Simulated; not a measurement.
# O8W2CuLi2, PBE: a self-consistent calculation at fixed positions

Program: an electronic-structure code (development build), plane waves with its own PAW datasets. The cell is strained, with displaced atoms. It was generated, and needn't be a real material.

## Input

Lengths are in Å, energies in eV and positions fractional. Keys for the starting density, mixing and convergence are left out.

```yaml
crystal:
  lattice:
    - [5.175874, 0.166386, 0.05848]
    - [2.494472, 5.284744, 0.021617]
    - [0.559495, 2.025503, 5.297174]
  atoms:
    - { symbol: O, position: [0.264639, 0.278437, 0.090031], spin: 0.0 }
    - { symbol: O, position: [0.717675, 0.731913, 0.922131], spin: 0.0 }
    - { symbol: W, position: [0.274028, 0.956926, 0.344856], spin: 1.0 }
    - { symbol: W, position: [0.731872, 0.04736, 0.655086], spin: -1.0 }
    - { symbol: Cu, position: [0.51888, 0.480564, 0.007526], spin: -1.0 }
    - { symbol: O, position: [0.857357, 0.218969, 0.356822], spin: 0.0 }
    - { symbol: O, position: [0.140271, 0.784774, 0.641883], spin: 0.0 }
    - { symbol: Li, position: [0.942989, 0.577359, 0.234016], spin: 0.0 }
    - { symbol: Li, position: [0.054728, 0.428714, 0.773674], spin: 0.0 }
    - { symbol: O, position: [0.248689, 0.750991, 0.190413], spin: 0.0 }
    - { symbol: O, position: [0.767262, 0.247754, 0.815122], spin: 0.0 }
    - { symbol: O, position: [0.666519, 0.787236, 0.439342], spin: 0.0 }
    - { symbol: O, position: [0.32844, 0.212208, 0.570552], spin: 0.0 }
kpoints:
  mp_grid: { grid: [4, 4, 4], shift: [0.5, 0.5, 0.0] }
magnetization:
  spin_polarized: true
scf:
  occupations: { method: methfessel_paxton, width: 0.2393 }
hamiltonian:
  pseudopotentials: { kind: paw }
  xc: pbe
basis:
  ecutwfc: 420
```

## Result

- Free energy: -32348.2464 eV per cell, -2488.3266 eV per atom (its zero depends on the PAW datasets)
- Energy extrapolated to zero smearing: -32348.2534 eV per cell
- Valence electrons: 101
- k-points at the start of the run: 32
- Spin: collinear
- Total spin moment of the cell: about -1.0 μB

Electrons near each atom are the smooth valence density's integral over a sphere (radii in Å: O 0.95, W 1.40, Cu 1.40, Li 1.40). The spheres may overlap, only waves up to 11 Å⁻¹ are summed, and the values aren't ionic charges. The spin moments are the program's own, from other spheres that don't overlap.

| Atom | Electrons | Spin moment, μB |
|---|---|---|
| O 1 | 5.75 | -0.08 |
| O 2 | 5.71 | -0.09 |
| W 3 | 13.65 | -0.01 |
| W 4 | 13.51 | -0.01 |
| Cu 5 | 18.50 | -0.62 |
| O 6 | 5.85 | -0.02 |
| O 7 | 5.85 | -0.01 |
| Li 8 | 3.36 | 0.00 |
| Li 9 | 3.39 | 0.00 |
| O 10 | 5.75 | -0.05 |
| O 11 | 5.76 | -0.06 |
| O 12 | 5.73 | -0.03 |
| O 13 | 5.70 | -0.02 |

Long-wave Fourier components of the smooth valence density, as its integral over the cell times exp(-iG·r), in electrons:

| h k l | d, Å | Re | Im |
|---|---|---|---|
| 0 0 1 | 5.293 | 2.34 | -0.96 |
| 0 1 0 | 4.867 | 2.32 | -2.18 |
| 1 0 0 | 4.602 | -14.3 | 1.86 |
| 1 1 0 | 4.489 | 14.4 | -0.94 |
| 0 1 1 | 4.450 | -25.3 | -0.84 |
| 1 1 1 | 3.998 | -4.74 | -0.46 |
| 1 0 -1 | 3.575 | 2.75 | 0.85 |
| 1 0 1 | 3.379 | -29.9 | 3.07 |
| 0 1 -1 | 3.081 | -32.4 | -2.74 |
| 1 1 -1 | 3.042 | 25.4 | 0.20 |
| 1 2 1 | 2.863 | -22.8 | -1.15 |
| 1 -1 0 | 2.782 | 6.66 | -2.19 |
| 0 1 2 | 2.772 | -17.4 | 0.42 |
| 1 -1 -1 | 2.744 | 23.3 | -2.00 |

This state isn't known to be the ground state.
